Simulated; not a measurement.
# Cs2Ni2Cl6, r2SCAN: a self-consistent calculation at fixed positions

Program: an electronic-structure code (development build), plane waves with its own PAW datasets. The cell is a known structure type with other elements put in, at an estimated volume. It was generated, and needn't be a real material.

## Input

Lengths are in Å, energies in eV and positions fractional. Keys for the starting density, mixing and convergence are left out.

```yaml
crystal:
  lattice:
    - [7.170099, 0.0, 0.0]
    - [-3.58505, 6.20949, 0.0]
    - [0.0, 0.0, 5.984378]
  atoms:
    - { symbol: Cs, position: [0.3333, 0.6667, 0.75] }
    - { symbol: Cs, position: [0.6666, 0.3333, 0.25] }
    - { symbol: Ni, position: [0.0, 0.0, 0.0] }
    - { symbol: Ni, position: [0.0, 0.0, 0.5] }
    - { symbol: Cl, position: [0.15752, 0.31504, 0.25] }
    - { symbol: Cl, position: [0.84248, 0.15752, 0.75] }
    - { symbol: Cl, position: [0.68496, 0.84248, 0.25] }
    - { symbol: Cl, position: [0.84248, 0.68496, 0.75] }
    - { symbol: Cl, position: [0.15752, 0.84248, 0.25] }
    - { symbol: Cl, position: [0.31504, 0.15752, 0.75] }
kpoints:
  mp_grid: { grid: [3, 3, 3], shift: [0.0, 0.0, 0.0] }
magnetization:
  spin_polarized: false
scf:
  occupations: { method: fermi_dirac }
  lower_state_search: "off"
hamiltonian:
  pseudopotentials: { kind: paw }
  xc: r2scan
basis:
  ecutwfc: 500
```

## Result

- Free energy: -29576.9074 eV per cell, -2957.6907 eV per atom (its zero depends on the PAW datasets)
- Energy extrapolated to zero smearing: -29576.7031 eV per cell
- Valence electrons: 96
- k-points at the start of the run: 8
- Spin: not polarised

Electrons near each atom are the smooth valence density's integral over a sphere (radii in Å: Cs 1.40, Ni 1.38, Cl 1.28). The spheres may overlap, only waves up to 11 Å⁻¹ are summed, and the values aren't ionic charges.

| Atom | Electrons |
|---|---|
| Cs 1 | 6.69 |
| Cs 2 | 6.69 |
| Ni 3 | 17.25 |
| Ni 4 | 17.25 |
| Cl 5 | 6.22 |
| Cl 6 | 6.22 |
| Cl 7 | 6.22 |
| Cl 8 | 6.22 |
| Cl 9 | 6.22 |
| Cl 10 | 6.22 |

Long-wave Fourier components of the smooth valence density, as its integral over the cell times exp(-iG·r), in electrons:

| h k l | d, Å | Re | Im |
|---|---|---|---|
| 0 1 0 | 6.210 | 34.9 | 0.00 |
| 1 0 0 | 6.210 | 34.9 | 0.00 |
| 1 -1 0 | 6.210 | 34.9 | 0.00 |
| 0 1 1 | 4.309 | -1.16 | 0.00 |
| 0 1 -1 | 4.309 | 1.16 | 0.00 |
| 1 0 1 | 4.309 | 1.16 | 0.00 |
| 1 0 -1 | 4.309 | -1.16 | 0.00 |
| 1 -1 1 | 4.309 | -1.16 | 0.00 |
| 1 -1 -1 | 4.309 | 1.16 | 0.00 |
| 1 -2 0 | 3.585 | 28.5 | 0.00 |
| 1 1 0 | 3.585 | 28.5 | 0.00 |
| 2 -1 0 | 3.585 | 28.5 | 0.01 |
| 0 2 0 | 3.105 | 13.3 | 0.00 |
| 2 0 0 | 3.105 | 13.3 | 0.00 |

This state isn't known to be the ground state.
